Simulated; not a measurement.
# Al2O4H2Ni2Se2Sb4, PBE: a self-consistent calculation at fixed positions

Program: an electronic-structure code (development build), plane waves with its own PAW datasets. The cell is a stack of two films. It was generated, and needn't be a real material.

## Input

Lengths are in Å, energies in eV and positions fractional. Keys for the starting density, mixing and convergence are left out.

```yaml
crystal:
  lattice:
    - [3.512381, 0.039883, -0.013409]
    - [-0.047854, -4.07715, 0.012383]
    - [-0.063621, -0.048967, 16.612268]
  atoms:
    - { symbol: Al, position: [0.6429, 0.351097, 0.093252] }
    - { symbol: Al, position: [0.136161, 0.827779, 0.214082] }
    - { symbol: O, position: [0.647886, 0.597709, 0.173649] }
    - { symbol: O, position: [0.14765, 0.559474, 0.063674] }
    - { symbol: O, position: [0.648061, 0.094361, 0.015361] }
    - { symbol: O, position: [0.146257, 0.071232, 0.128299] }
    - { symbol: H, position: [0.625751, 0.272284, 0.218619] }
    - { symbol: H, position: [0.173418, 0.857266, 0.097333] }
    - { symbol: Ni, position: [0.547112, 0.130902, 0.890967] }
    - { symbol: Ni, position: [0.026532, 0.662587, 0.890735] }
    - { symbol: Se, position: [0.525781, 0.63748, 0.722548] }
    - { symbol: Se, position: [0.032758, 0.140296, 0.335669] }
    - { symbol: Sb, position: [0.567203, 0.650601, 0.392309] }
    - { symbol: Sb, position: [0.067371, 0.137746, 0.653375] }
    - { symbol: Sb, position: [0.575783, 0.12419, 0.518022] }
    - { symbol: Sb, position: [0.03819, 0.623276, 0.519466] }
kpoints:
  mp_grid: { grid: [5, 5, 1], shift: [0.5, 0.0, 0.0] }
magnetization:
  spin_polarized: false
scf:
  occupations: { method: fermi_dirac }
  lower_state_search: "off"
hamiltonian:
  pseudopotentials: { kind: paw }
  xc: pbe
basis:
  ecutwfc: 420
```

## Result

- Free energy: -51921.0642 eV per cell, -3245.0665 eV per atom (its zero depends on the PAW datasets)
- Energy extrapolated to zero smearing: -51920.8184 eV per cell
- Valence electrons: 160
- k-points at the start of the run: 13
- Spin: not polarised

Electrons near each atom are the smooth valence density's integral over a sphere (radii in Å: Al 1.40, O 0.95, H 0.66, Ni 1.38, Se 1.40, Sb 1.40). The spheres may overlap, only waves up to 11 Å⁻¹ are summed, and the values aren't ionic charges.

| Atom | Electrons |
|---|---|
| Al 1 | 4.21 |
| Al 2 | 2.82 |
| O 3 | 5.75 |
| O 4 | 5.66 |
| O 5 | 5.60 |
| O 6 | 5.94 |
| H 7 | 0.52 |
| H 8 | 1.04 |
| Ni 9 | 17.09 |
| Ni 10 | 16.93 |
| Se 11 | 14.86 |
| Se 12 | 15.13 |
| Sb 13 | 13.30 |
| Sb 14 | 13.11 |
| Sb 15 | 13.62 |
| Sb 16 | 13.66 |

Long-wave Fourier components of the smooth valence density, as its integral over the cell times exp(-iG·r), in electrons:

| h k l | d, Å | Re | Im |
|---|---|---|---|
| 0 0 1 | 16.612 | -9.85 | 12.6 |
| 0 0 2 | 8.306 | 15.0 | 15.8 |
| 0 0 3 | 5.537 | -4.38 | 6.36 |
| 0 0 4 | 4.153 | -26.3 | 9.18 |
| 0 1 0 | 4.076 | 3.04 | 1.82 |
| 0 1 1 | 3.964 | -4.33 | -1.29 |
| 0 1 -1 | 3.954 | 6.59 | 3.57 |
| 0 1 2 | 3.668 | -1.61 | -1.43 |
| 0 1 -2 | 3.651 | 7.99 | -3.86 |
| 1 0 0 | 3.512 | 1.10 | 3.42 |
| 1 0 -1 | 3.441 | -1.99 | 6.91 |
| 1 0 1 | 3.430 | -2.14 | -9.55 |
| 0 0 5 | 3.322 | -46.3 | 13.0 |
| 0 1 3 | 3.292 | 22.2 | 2.51 |

This state isn't known to be the ground state.
